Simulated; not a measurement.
# Pb4F7Pr, PBE: a self-consistent calculation at fixed positions

Program: an electronic-structure code (development build), plane waves with its own PAW datasets. The cell is a crystal's, with a point defect. It was generated, and needn't be a real material.

## Input

Lengths are in Å, energies in eV and positions fractional. Keys for the starting density, mixing and convergence are left out.

```yaml
crystal:
  lattice:
    - [7.967526, 0.004883, 0.030466]
    - [0.00411, 6.716917, 0.018244]
    - [0.015525, 0.011046, 4.079002]
  atoms:
    - { symbol: Pb, position: [0.11783, 0.266611, 0.292744] }
    - { symbol: Pb, position: [0.901929, 0.764601, 0.713333] }
    - { symbol: Pb, position: [0.593036, 0.246905, 0.758804] }
    - { symbol: Pb, position: [0.378501, 0.729547, 0.280347] }
    - { symbol: F, position: [0.06572, 0.883692, 0.254878] }
    - { symbol: F, position: [0.934811, 0.118212, 0.725959] }
    - { symbol: F, position: [0.605709, 0.652075, 0.73074] }
    - { symbol: F, position: [0.410331, 0.349767, 0.270659] }
    - { symbol: F, position: [0.835426, 0.431314, 0.236065] }
    - { symbol: F, position: [0.177985, 0.542505, 0.72816] }
    - { symbol: F, position: [0.31078, 0.061225, 0.829795] }
    - { symbol: Pr, position: [0.661743, 0.968529, 0.285374] }
kpoints:
  mp_grid: { grid: [3, 3, 5], shift: [0.5, 0.5, 0.5] }
magnetization:
  spin_polarized: false
scf:
  occupations: { method: fermi_dirac }
  lower_state_search: "off"
hamiltonian:
  pseudopotentials: { kind: paw }
  xc: pbe
basis:
  ecutwfc: 420
```

## Result

- Free energy: -60217.4823 eV per cell, -5018.1235 eV per atom (its zero depends on the PAW datasets)
- Energy extrapolated to zero smearing: -60217.1984 eV per cell
- Valence electrons: 118
- k-points at the start of the run: 23
- Spin: not polarised

Electrons near each atom are the smooth valence density's integral over a sphere (radii in Å: Pb 1.40, F 0.96, Pr 1.40). The spheres may overlap, only waves up to 11 Å⁻¹ are summed, and the values aren't ionic charges.

| Atom | Electrons |
|---|---|
| Pb 1 | 11.73 |
| Pb 2 | 11.89 |
| Pb 3 | 12.01 |
| Pb 4 | 11.84 |
| F 5 | 6.66 |
| F 6 | 6.66 |
| F 7 | 6.64 |
| F 8 | 6.66 |
| F 9 | 6.62 |
| F 10 | 6.62 |
| F 11 | 6.62 |
| Pr 12 | 10.74 |

Long-wave Fourier components of the smooth valence density, as its integral over the cell times exp(-iG·r), in electrons:

| h k l | d, Å | Re | Im |
|---|---|---|---|
| 1 0 0 | 7.967 | -0.70 | 0.64 |
| 0 1 0 | 6.717 | 4.79 | -1.61 |
| 1 1 0 | 5.138 | 0.24 | 6.54 |
| 1 -1 0 | 5.132 | 5.41 | 3.10 |
| 0 0 1 | 4.079 | -7.69 | -2.00 |
| 2 0 0 | 3.984 | 5.82 | -2.49 |
| 1 0 1 | 3.642 | -14.5 | -0.22 |
| 1 0 -1 | 3.620 | 9.18 | -2.48 |
| 0 1 1 | 3.495 | -0.21 | -2.08 |
| 0 1 -1 | 3.478 | 3.77 | -4.03 |
| 2 1 0 | 3.428 | -8.71 | -2.64 |
| 2 -1 0 | 3.425 | 14.7 | -1.48 |
| 0 2 0 | 3.358 | -16.0 | 0.89 |
| 1 1 1 | 3.209 | -12.1 | -3.39 |

This state isn't known to be the ground state.
